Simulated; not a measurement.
# La3Pd3Hg3, a composed functional: a self-consistent calculation at fixed positions

Program: an electronic-structure code (development build), plane waves with its own PAW datasets. The cell is a known structure type with other elements put in, then strained and with its atoms displaced. It was generated, and needn't be a real material.

## Input

Lengths are in Å, energies in eV and positions fractional. Keys for the starting density, mixing and convergence are left out.

```yaml
crystal:
  lattice:
    - [3.969513, 6.890852, 0.006551]
    - [-3.833806, 6.812501, -0.011186]
    - [0.008867, -0.001338, 3.898836]
  atoms:
    - { symbol: La, position: [0.602224, 0.392309, 0.487361] }
    - { symbol: La, position: [0.394932, 0.998748, 0.521615] }
    - { symbol: La, position: [0.000226, 0.599945, 0.492304] }
    - { symbol: Pd, position: [0.017437, 0.993492, 0.504787] }
    - { symbol: Pd, position: [0.349822, 0.333445, 0.025555] }
    - { symbol: Pd, position: [0.670905, 0.665454, 0.985114] }
    - { symbol: Hg, position: [0.275047, 0.734247, 0.022426] }
    - { symbol: Hg, position: [0.736758, 0.986157, 0.019512] }
    - { symbol: Hg, position: [0.986273, 0.279624, 0.978751] }
kpoints:
  mp_grid: { grid: [3, 3, 5], shift: [0.5, 0.0, 0.0] }
magnetization:
  spin_polarized: false
scf:
  occupations: { method: fermi_dirac }
  lower_state_search: "off"
hamiltonian:
  pseudopotentials: { kind: paw }
  xc: { exchange: r2scan, correlation: pbesol }
basis:
  ecutwfc: 500
```

## Result

- Free energy: -81339.3421 eV per cell, -9037.7047 eV per atom (its zero depends on the PAW datasets)
- Energy extrapolated to zero smearing: -81339.2468 eV per cell
- Valence electrons: 147
- k-points at the start of the run: 23
- Spin: not polarised

Electrons near each atom are the smooth valence density's integral over a sphere (radii in Å: La 1.40, Pd 1.40, Hg 1.40). The spheres may overlap, only waves up to 11 Å⁻¹ are summed, and the values aren't ionic charges.

| Atom | Electrons |
|---|---|
| La 1 | 8.23 |
| La 2 | 8.22 |
| La 3 | 8.22 |
| Pd 4 | 17.33 |
| Pd 5 | 17.40 |
| Pd 6 | 17.43 |
| Hg 7 | 18.74 |
| Hg 8 | 18.71 |
| Hg 9 | 18.72 |

Long-wave Fourier components of the smooth valence density, as its integral over the cell times exp(-iG·r), in electrons:

| h k l | d, Å | Re | Im |
|---|---|---|---|
| 1 1 0 | 6.851 | 9.25 | -1.39 |
| 1 0 0 | 6.839 | 7.39 | 0.93 |
| 0 1 0 | 6.723 | 7.61 | 2.15 |
| 2 1 0 | 3.976 | 15.2 | -27.3 |
| 1 2 0 | 3.908 | 15.7 | 18.9 |
| 1 -1 0 | 3.901 | 15.1 | 16.9 |
| 0 0 1 | 3.899 | 41.0 | -2.41 |
| 2 2 0 | 3.425 | -7.23 | -3.01 |
| 2 0 0 | 3.419 | -4.16 | 3.05 |
| 1 0 1 | 3.392 | -15.6 | 6.62 |
| 1 1 -1 | 3.390 | -18.7 | 2.50 |
| 1 1 1 | 3.387 | -4.93 | -1.36 |
| 1 0 -1 | 3.382 | -10.7 | 0.91 |
| 0 1 -1 | 3.379 | -13.9 | 0.89 |

This state isn't known to be the ground state.
